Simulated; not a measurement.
# LiMg2GaYCu5, a composed functional: a self-consistent calculation at fixed positions

Program: an electronic-structure code (development build), plane waves with its own PAW datasets. The cell is a stack of two films. It was generated, and needn't be a real material.

## Input

Lengths are in Å, energies in eV and positions fractional. Keys for the starting density, mixing and convergence are left out.

```yaml
crystal:
  lattice:
    - [4.662865, -0.001742, -0.049057]
    - [2.332941, -4.059714, -0.041226]
    - [-0.08727, 0.0343, 8.293397]
  atoms:
    - { symbol: Li, position: [0.955623, 0.908225, 0.080514] }
    - { symbol: Mg, position: [0.997449, 0.870968, 0.361618] }
    - { symbol: Mg, position: [0.334475, 0.144885, 0.125911] }
    - { symbol: Ga, position: [0.63982, 0.559306, 0.294812] }
    - { symbol: "Y", position: [0.461407, 0.932023, 0.575846] }
    - { symbol: Cu, position: [0.22091, 0.849749, 0.8644] }
    - { symbol: Cu, position: [0.228768, 0.313973, 0.830339] }
    - { symbol: Cu, position: [0.056666, 0.650148, 0.613595] }
    - { symbol: Cu, position: [0.69434, 0.844866, 0.854672] }
    - { symbol: Cu, position: [0.690147, 0.331526, 0.665694] }
kpoints:
  mp_grid: { grid: [5, 5, 2], shift: [0.0, 0.5, 0.5] }
magnetization:
  spin_polarized: false
scf:
  occupations: { method: gaussian, width: 0.0173 }
  lower_state_search: "off"
hamiltonian:
  pseudopotentials: { kind: paw }
  xc: { exchange: pbe, correlation: pbe }
basis:
  ecutwfc: 420
```

## Result

- Free energy: -44806.5386 eV per cell, -4480.6539 eV per atom (its zero depends on the PAW datasets)
- Energy extrapolated to zero smearing: -44806.5386 eV per cell
- Valence electrons: 142
- k-points at the start of the run: 25
- Spin: not polarised

Electrons near each atom are the smooth valence density's integral over a sphere (radii in Å: Li 1.40, Mg 1.40, Ga 1.40, Y 1.40, Cu 1.40). The spheres may overlap, only waves up to 11 Å⁻¹ are summed, and the values aren't ionic charges.

| Atom | Electrons |
|---|---|
| Li 1 | 3.19 |
| Mg 2 | 9.28 |
| Mg 3 | 9.01 |
| Ga 4 | 12.01 |
| Y 5 | 9.35 |
| Cu 6 | 18.95 |
| Cu 7 | 19.08 |
| Cu 8 | 18.97 |
| Cu 9 | 19.04 |
| Cu 10 | 18.57 |

Long-wave Fourier components of the smooth valence density, as its integral over the cell times exp(-iG·r), in electrons:

| h k l | d, Å | Re | Im |
|---|---|---|---|
| 0 0 1 | 8.292 | -0.17 | 49.4 |
| 0 0 2 | 4.146 | -25.6 | 13.3 |
| 0 1 0 | 4.059 | 3.70 | 18.1 |
| 1 1 0 | 4.044 | -8.23 | 6.92 |
| 1 0 0 | 4.042 | 1.35 | -7.10 |
| 1 1 -1 | 3.667 | -3.31 | 1.26 |
| 0 1 -1 | 3.657 | 19.1 | -3.04 |
| 1 0 -1 | 3.654 | -15.7 | -20.5 |
| 0 1 1 | 3.634 | 17.3 | -4.40 |
| 1 0 1 | 3.613 | 1.00 | -13.4 |
| 1 1 1 | 3.603 | -28.4 | -15.9 |
| 1 1 -2 | 2.928 | -11.7 | 11.7 |
| 1 0 -2 | 2.915 | -3.10 | -8.05 |
| 0 1 -2 | 2.912 | 32.6 | -8.27 |

This state isn't known to be the ground state.
